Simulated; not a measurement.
# Li2PbSiS4, a composed functional: a self-consistent calculation at fixed positions

Program: an electronic-structure code (development build), plane waves with its own PAW datasets. The cell is a known structure type with other elements put in, at an estimated volume, with no exact symmetry. It was generated, and needn't be a real material.

## Input

Lengths are in Å, energies in eV and positions fractional. Keys for the starting density, mixing and convergence are left out.

```yaml
crystal:
  lattice:
    - [-3.26463104, 3.26050046, 3.94461323]
    - [3.25935611, -3.24974034, 3.93121464]
    - [3.29158997, 3.27669928, -3.9356222]
  atoms:
    - { symbol: Li, position: [0.753441, 0.25457, 0.489817] }
    - { symbol: Li, position: [0.252453, 0.740152, 0.485199] }
    - { symbol: Pb, position: [0.52066, 0.501179, 0.016675] }
    - { symbol: Si, position: [0.997759, 0.028175, 0.981999] }
    - { symbol: S, position: [0.336036, 0.339905, 0.385824] }
    - { symbol: S, position: [0.655964, 0.016546, 0.977903] }
    - { symbol: S, position: [0.944823, 0.979793, 0.603258] }
    - { symbol: S, position: [0.038299, 0.641203, 0.010431] }
kpoints:
  mp_grid: { grid: [4, 4, 4], shift: [0.5, 0.5, 0.5] }
magnetization:
  spin_polarized: false
scf:
  occupations: { method: fermi_dirac }
  lower_state_search: "off"
hamiltonian:
  pseudopotentials: { kind: paw }
  xc:
    exchange: { pbe: { weight: 1.0, kappa: 0.909, mu: 0.2637 } }
    correlation: pbesol
basis:
  ecutwfc: 420
```

## Result

- Free energy: -16723.5948 eV per cell, -2090.4493 eV per atom (its zero depends on the PAW datasets)
- Energy extrapolated to zero smearing: -16723.5948 eV per cell
- Valence electrons: 48
- k-points at the start of the run: 32
- Spin: not polarised

Electrons near each atom are the smooth valence density's integral over a sphere (radii in Å: Li 1.40, Pb 1.40, Si 1.40, S 1.32). The spheres may overlap, only waves up to 11 Å⁻¹ are summed, and the values aren't ionic charges.

| Atom | Electrons |
|---|---|
| Li 1 | 2.77 |
| Li 2 | 2.80 |
| Pb 3 | 11.76 |
| Si 4 | 4.01 |
| S 5 | 5.45 |
| S 6 | 5.50 |
| S 7 | 5.49 |
| S 8 | 5.29 |

Long-wave Fourier components of the smooth valence density, as its integral over the cell times exp(-iG·r), in electrons:

| h k l | d, Å | Re | Im |
|---|---|---|---|
| 1 0 -1 | 5.040 | -3.80 | 0.92 |
| 1 0 0 | 5.037 | -4.34 | 1.74 |
| 0 1 0 | 5.033 | -4.82 | -0.54 |
| 0 1 -1 | 5.023 | -5.82 | -1.35 |
| 0 0 1 | 4.646 | 9.82 | -1.10 |
| 1 -1 0 | 4.608 | 10.1 | 1.10 |
| 1 1 -1 | 3.938 | 0.99 | -0.57 |
| 1 -1 -1 | 3.275 | 4.82 | -0.25 |
| 1 -1 1 | 3.268 | 2.95 | -1.72 |
| 1 1 0 | 3.006 | 10.9 | 7.31 |
| 1 1 -2 | 3.003 | 11.7 | 8.64 |
| 2 0 -1 | 2.998 | 11.9 | -10.3 |
| 0 2 -1 | 2.990 | 11.8 | -8.18 |
| 0 1 1 | 2.753 | -7.20 | 6.10 |

This state isn't known to be the ground state.
